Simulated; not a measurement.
# YbGe2Au2, PBEsol +U: a self-consistent calculation at fixed positions

Program: an electronic-structure code (development build), plane waves with its own PAW datasets. The cell is a known structure type with other elements put in, at an estimated volume. It was generated, and needn't be a real material.

## Input

Lengths are in Å, energies in eV and positions fractional. Keys for the starting density, mixing and convergence are left out.

```yaml
crystal:
  lattice:
    - [0.0, 4.35224, 0.0]
    - [4.35224, 0.0, 0.0]
    - [2.17612, 2.17612, -4.993979]
  atoms:
    - { symbol: Yb, position: [0.0, 0.0, 0.0] }
    - { symbol: Ge, position: [0.381, 0.381, 0.238] }
    - { symbol: Ge, position: [0.619, 0.619, 0.762] }
    - { symbol: Au, position: [0.75, 0.25, 0.5] }
    - { symbol: Au, position: [0.25, 0.75, 0.5] }
kpoints:
  mp_grid: { grid: [5, 5, 4], shift: [0.5, 0.5, 0.5] }
magnetization:
  spin_polarized: false
scf:
  occupations: { method: fermi_dirac }
hamiltonian:
  pseudopotentials: { kind: paw }
  xc: pbesol
  hubbard:
    projectors: all-electron-ortho-atomic
    sites: [{ species: Yb, l: f, u_eff: 3.06 }]
basis:
  ecutwfc: 420
```

## Result

- Free energy: -48199.7722 eV per cell, -9639.9544 eV per atom (its zero depends on the PAW datasets)
- Energy extrapolated to zero smearing: -48199.7464 eV per cell
- Valence electrons: 90
- k-points at the start of the run: 30
- Spin: not polarised

Electrons near each atom are the smooth valence density's integral over a sphere (radii in Å: Yb 1.40, Ge 1.40, Au 1.40). The spheres may overlap, only waves up to 11 Å⁻¹ are summed, and the values aren't ionic charges.

| Atom | Electrons |
|---|---|
| Yb 1 | 22.07 |
| Ge 2 | 13.30 |
| Ge 3 | 13.30 |
| Au 4 | 18.11 |
| Au 5 | 18.11 |

Eigenvalues of the Hubbard occupation matrices (for one spin):

- Yb 1 4f: 0.99 0.99 0.99 0.99 0.99 1.00 1.00

Long-wave Fourier components of the smooth valence density, as its integral over the cell times exp(-iG·r), in electrons:

| h k l | d, Å | Re | Im |
|---|---|---|---|
| 0 0 1 | 4.994 | -9.26 | 0.00 |
| 0 1 0 | 3.990 | 2.66 | 0.00 |
| 0 1 1 | 3.990 | 2.66 | 0.00 |
| 1 0 0 | 3.990 | 2.66 | 0.00 |
| 1 0 1 | 3.990 | 2.66 | 0.00 |
| 1 1 1 | 3.078 | 12.4 | 0.00 |
| 1 -1 0 | 3.078 | 12.4 | 0.00 |
| 0 1 2 | 2.644 | 26.3 | 0.00 |
| 0 1 -1 | 2.644 | 26.3 | 0.00 |
| 1 0 2 | 2.644 | 26.3 | 0.00 |
| 1 0 -1 | 2.644 | 26.3 | 0.00 |
| 1 1 0 | 2.620 | 36.9 | 0.00 |
| 1 1 2 | 2.620 | 36.9 | 0.00 |
| 1 -1 1 | 2.620 | 36.9 | 0.00 |

This state isn't known to be the ground state.
